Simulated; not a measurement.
# K4Zn16P12, PBE: a self-consistent calculation at fixed positions

Program: an electronic-structure code (development build), plane waves with its own PAW datasets. The cell is strained, with displaced atoms. It was generated, and needn't be a real material.

## Input

Lengths are in Å, energies in eV and positions fractional. Keys for the starting density, mixing and convergence are left out.

```yaml
crystal:
  lattice:
    - [6.340801, 3.629039, -0.105601]
    - [-4.083671, 7.009478, -0.052658]
    - [4.043793, -2.445147, 11.224456]
  atoms:
    - { symbol: K, position: [0.004641, 0.983051, 0.502298] }
    - { symbol: K, position: [0.993024, 0.475275, 0.490313] }
    - { symbol: K, position: [0.497595, 0.249842, 0.501937] }
    - { symbol: K, position: [0.500818, 0.755088, 0.498164] }
    - { symbol: Zn, position: [0.195256, 0.19059, 0.912852] }
    - { symbol: Zn, position: [0.195947, 0.697853, 0.904321] }
    - { symbol: Zn, position: [0.707501, 0.446118, 0.908462] }
    - { symbol: Zn, position: [0.696256, 0.950364, 0.907259] }
    - { symbol: Zn, position: [0.306616, 0.045058, 0.093256] }
    - { symbol: Zn, position: [0.291991, 0.554351, 0.095925] }
    - { symbol: Zn, position: [0.810799, 0.283469, 0.083116] }
    - { symbol: Zn, position: [0.806376, 0.789531, 0.081065] }
    - { symbol: Zn, position: [0.427076, 0.374887, 0.245307] }
    - { symbol: Zn, position: [0.412478, 0.876511, 0.271995] }
    - { symbol: Zn, position: [0.914129, 0.134427, 0.259828] }
    - { symbol: Zn, position: [0.915815, 0.632879, 0.257752] }
    - { symbol: Zn, position: [0.088925, 0.364396, 0.732853] }
    - { symbol: Zn, position: [0.070682, 0.86913, 0.74617] }
    - { symbol: Zn, position: [0.600002, 0.134771, 0.732955] }
    - { symbol: Zn, position: [0.58195, 0.618188, 0.736232] }
    - { symbol: P, position: [0.271118, 0.111481, 0.707604] }
    - { symbol: P, position: [0.27306, 0.598293, 0.707082] }
    - { symbol: P, position: [0.7715, 0.344282, 0.700381] }
    - { symbol: P, position: [0.770344, 0.856855, 0.696032] }
    - { symbol: P, position: [0.212803, 0.143792, 0.300839] }
    - { symbol: P, position: [0.246992, 0.666848, 0.298049] }
    - { symbol: P, position: [0.730203, 0.389344, 0.295253] }
    - { symbol: P, position: [0.727077, 0.901913, 0.299068] }
    - { symbol: P, position: [0.006888, 0.998499, 0.003529] }
    - { symbol: P, position: [0.994674, 0.50364, 0.001746] }
    - { symbol: P, position: [0.513293, 0.260308, 0.007177] }
    - { symbol: P, position: [0.515036, 0.742361, 0.987486] }
kpoints:
  mp_grid: { grid: [3, 3, 2], shift: [0.5, 0.0, 0.0] }
magnetization:
  spin_polarized: false
scf:
  occupations: { method: fermi_dirac }
  lower_state_search: "off"
hamiltonian:
  pseudopotentials: { kind: paw }
  xc: pbe
basis:
  ecutwfc: 420
```

## Result

- Free energy: -68332.6087 eV per cell, -2135.3940 eV per atom (its zero depends on the PAW datasets)
- Energy extrapolated to zero smearing: -68332.5890 eV per cell
- Valence electrons: 288
- k-points at the start of the run: 10
- Spin: not polarised

Electrons near each atom are the smooth valence density's integral over a sphere (radii in Å: K 1.40, Zn 1.40, P 1.39). The spheres may overlap, only waves up to 11 Å⁻¹ are summed, and the values aren't ionic charges.

| Atom | Electrons |
|---|---|
| K 1 | 7.87 |
| K 2 | 7.86 |
| K 3 | 7.86 |
| K 4 | 7.87 |
| Zn 5 | 11.22 |
| Zn 6 | 11.32 |
| Zn 7 | 11.30 |
| Zn 8 | 11.22 |
| Zn 9 | 11.20 |
| Zn 10 | 11.23 |
| Zn 11 | 11.29 |
| Zn 12 | 11.24 |
| Zn 13 | 11.21 |
| Zn 14 | 11.48 |
| Zn 15 | 11.41 |
| Zn 16 | 11.18 |
| Zn 17 | 11.34 |
| Zn 18 | 11.21 |
| Zn 19 | 11.40 |
| Zn 20 | 11.28 |
| P 21 | 4.59 |
| P 22 | 4.68 |
| P 23 | 4.70 |
| P 24 | 4.59 |
| P 25 | 4.57 |
| P 26 | 4.74 |
| P 27 | 4.61 |
| P 28 | 4.57 |
| P 29 | 4.56 |
| P 30 | 4.54 |
| P 31 | 4.52 |
| P 32 | 4.50 |

Long-wave Fourier components of the smooth valence density, as the integral over the cell of the density times exp(-iG·r), in electrons:

| h k l | d, Å | Re | Im |
|---|---|---|---|
| 0 0 1 | 11.229 | 45.7 | 0.45 |
| 0 1 -1 | 7.662 | -1.65 | 0.86 |
| 0 1 0 | 7.597 | 1.24 | -1.43 |
| 1 0 0 | 7.182 | 2.40 | 2.62 |
| 1 0 1 | 6.629 | 0.27 | 1.27 |
| 0 0 2 | 5.614 | -29.2 | -0.50 |
| 1 0 -1 | 5.601 | 4.58 | -0.10 |
| 0 1 -2 | 5.538 | 6.62 | -2.41 |
| 0 1 1 | 5.465 | -0.20 | -0.13 |
| 1 -1 1 | 5.426 | -0.34 | 0.76 |
| 1 1 0 | 5.375 | 3.65 | -0.86 |
| 1 -1 0 | 5.075 | -1.19 | -0.01 |
| 1 1 -1 | 5.072 | 3.02 | 0.93 |
| 1 0 2 | 4.880 | 0.76 | 2.93 |

This state isn't known to be the ground state.
